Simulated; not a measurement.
# Fe2Co2, BLYP: a self-consistent calculation at fixed positions

Program: an electronic-structure code (development build), plane waves with its own PAW datasets. The cell is a known structure type with other elements put in, then strained and with its atoms displaced. It was generated, and needn't be a real material.

## Input

Lengths are in Å, energies in eV and positions fractional. Keys for the starting density, mixing and convergence are left out.

```yaml
crystal:
  lattice:
    - [3.686332, 0.010036, 0.028741]
    - [0.010036, 3.670333, -0.000683]
    - [0.027628, -0.000657, 3.493924]
  atoms:
    - { symbol: Fe, position: [0.995936, 0.52133, 0.497708] }
    - { symbol: Fe, position: [0.508307, 0.000499, 0.486458] }
    - { symbol: Co, position: [0.011975, 0.000914, 0.008763] }
    - { symbol: Co, position: [0.497082, 0.48781, 0.991427] }
kpoints:
  mp_grid: { grid: [5, 5, 5], shift: [0.5, 0.0, 0.0] }
magnetization:
  spin_polarized: false
scf:
  occupations: { method: fermi_dirac, width: 0.0939 }
  lower_state_search: "off"
hamiltonian:
  pseudopotentials: { kind: paw }
  xc: blyp
basis:
  ecutwfc: 420
```

## Result

- Free energy: -19243.8169 eV per cell, -4810.9542 eV per atom (its zero depends on the PAW datasets)
- Energy extrapolated to zero smearing: -19243.6768 eV per cell
- Valence electrons: 66
- k-points at the start of the run: 63
- Spin: not polarised

Electrons near each atom are the smooth valence density's integral over a sphere (radii in Å: Fe 1.40, Co 1.39). The spheres may overlap, only waves up to 11 Å⁻¹ are summed, and the values aren't ionic charges.

| Atom | Electrons |
|---|---|
| Fe 1 | 15.90 |
| Fe 2 | 15.90 |
| Co 3 | 16.88 |
| Co 4 | 16.87 |

Long-wave Fourier components of the smooth valence density, as its integral over the cell times exp(-iG·r), in electrons:

| h k l | d, Å | Re | Im |
|---|---|---|---|
| 1 0 0 | 3.686 | -0.02 | -0.31 |
| 0 1 0 | 3.670 | 0.15 | 0.52 |
| 0 0 1 | 3.494 | 2.27 | -1.25 |
| 1 1 0 | 2.608 | 2.33 | 1.89 |
| 1 -1 0 | 2.594 | 2.44 | -2.64 |
| 1 0 1 | 2.556 | -0.06 | -2.41 |
| 0 1 -1 | 2.531 | -0.08 | -0.31 |
| 0 1 1 | 2.530 | 0.04 | -4.26 |
| 1 0 -1 | 2.516 | -0.09 | -1.34 |
| 1 1 1 | 2.101 | 37.2 | -0.44 |
| 1 -1 1 | 2.094 | 37.1 | 0.55 |
| 1 1 -1 | 2.079 | 36.9 | -2.13 |
| 1 -1 -1 | 2.071 | 36.7 | -1.15 |
| 2 0 0 | 1.843 | 32.9 | -1.41 |

This state isn't known to be the ground state.
